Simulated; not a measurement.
# Cu4CdYb, r2SCAN +U: a self-consistent calculation at fixed positions

Program: an electronic-structure code (development build), plane waves with its own PAW datasets. The cell is strained, with displaced atoms. It was generated, and needn't be a real material.

## Input

Lengths are in Å, energies in eV and positions fractional. Keys for the starting density, mixing and convergence are left out.

```yaml
crystal:
  lattice:
    - [0.025996, 3.50835, 3.497779]
    - [3.497416, 0.024214, 3.499561]
    - [3.501042, 3.513759, 0.020588]
  atoms:
    - { symbol: Cu, position: [0.36432, 0.399534, 0.324432] }
    - { symbol: Cu, position: [0.907641, 0.347965, 0.356683] }
    - { symbol: Cu, position: [0.359677, 0.413569, 0.844585] }
    - { symbol: Cu, position: [0.409292, 0.89686, 0.331282] }
    - { symbol: Cd, position: [0.019657, 0.965608, 0.008287] }
    - { symbol: Yb, position: [0.783295, 0.724991, 0.734054] }
kpoints:
  mp_grid: { grid: [5, 5, 5], shift: [0.5, 0.0, 0.5] }
magnetization:
  spin_polarized: false
scf:
  occupations: { method: fermi_dirac }
hamiltonian:
  pseudopotentials: { kind: paw }
  xc: r2scan
  hubbard:
    projectors: all-electron-ortho-atomic
    sites: [{ species: Cd, l: d, u_eff: 2.44 }]
basis:
  ecutwfc: 500
```

## Result

- Free energy: -48599.6252 eV per cell, -8099.9375 eV per atom (its zero depends on the PAW datasets)
- Energy extrapolated to zero smearing: -48599.5513 eV per cell
- Valence electrons: 120
- k-points at the start of the run: 63
- Spin: not polarised

Electrons near each atom are the smooth valence density's integral over a sphere (radii in Å: Cu 1.40, Cd 1.40, Yb 1.40). The spheres may overlap, only waves up to 11 Å⁻¹ are summed, and the values aren't ionic charges.

| Atom | Electrons |
|---|---|
| Cu 1 | 18.95 |
| Cu 2 | 18.90 |
| Cu 3 | 18.93 |
| Cu 4 | 18.90 |
| Cd 5 | 18.98 |
| Yb 6 | 22.18 |

Eigenvalues of the Hubbard occupation matrices (for one spin):

- Cd 5 4d: 0.99 0.99 0.99 0.99 0.99

Long-wave Fourier components of the smooth valence density, as its integral over the cell times exp(-iG·r), in electrons:

| h k l | d, Å | Re | Im |
|---|---|---|---|
| 1 1 1 | 4.059 | -4.40 | 6.97 |
| 0 0 1 | 4.027 | -2.40 | -9.89 |
| 0 1 0 | 4.021 | -11.0 | 0.71 |
| 1 0 0 | 4.018 | -1.49 | -8.02 |
| 1 0 1 | 3.499 | -6.93 | -1.09 |
| 1 1 0 | 3.488 | -5.40 | 3.03 |
| 0 1 1 | 3.486 | -8.24 | -2.81 |
| 1 1 2 | 2.480 | 27.7 | -2.83 |
| 2 1 1 | 2.477 | 25.8 | -7.45 |
| 1 2 1 | 2.474 | 25.0 | 8.34 |
| 0 1 -1 | 2.464 | 26.3 | 9.39 |
| 1 -1 0 | 2.459 | 24.1 | 4.12 |
| 1 0 -1 | 2.458 | 23.9 | -9.23 |
| 2 1 2 | 2.118 | 17.6 | 33.7 |

This state isn't known to be the ground state.
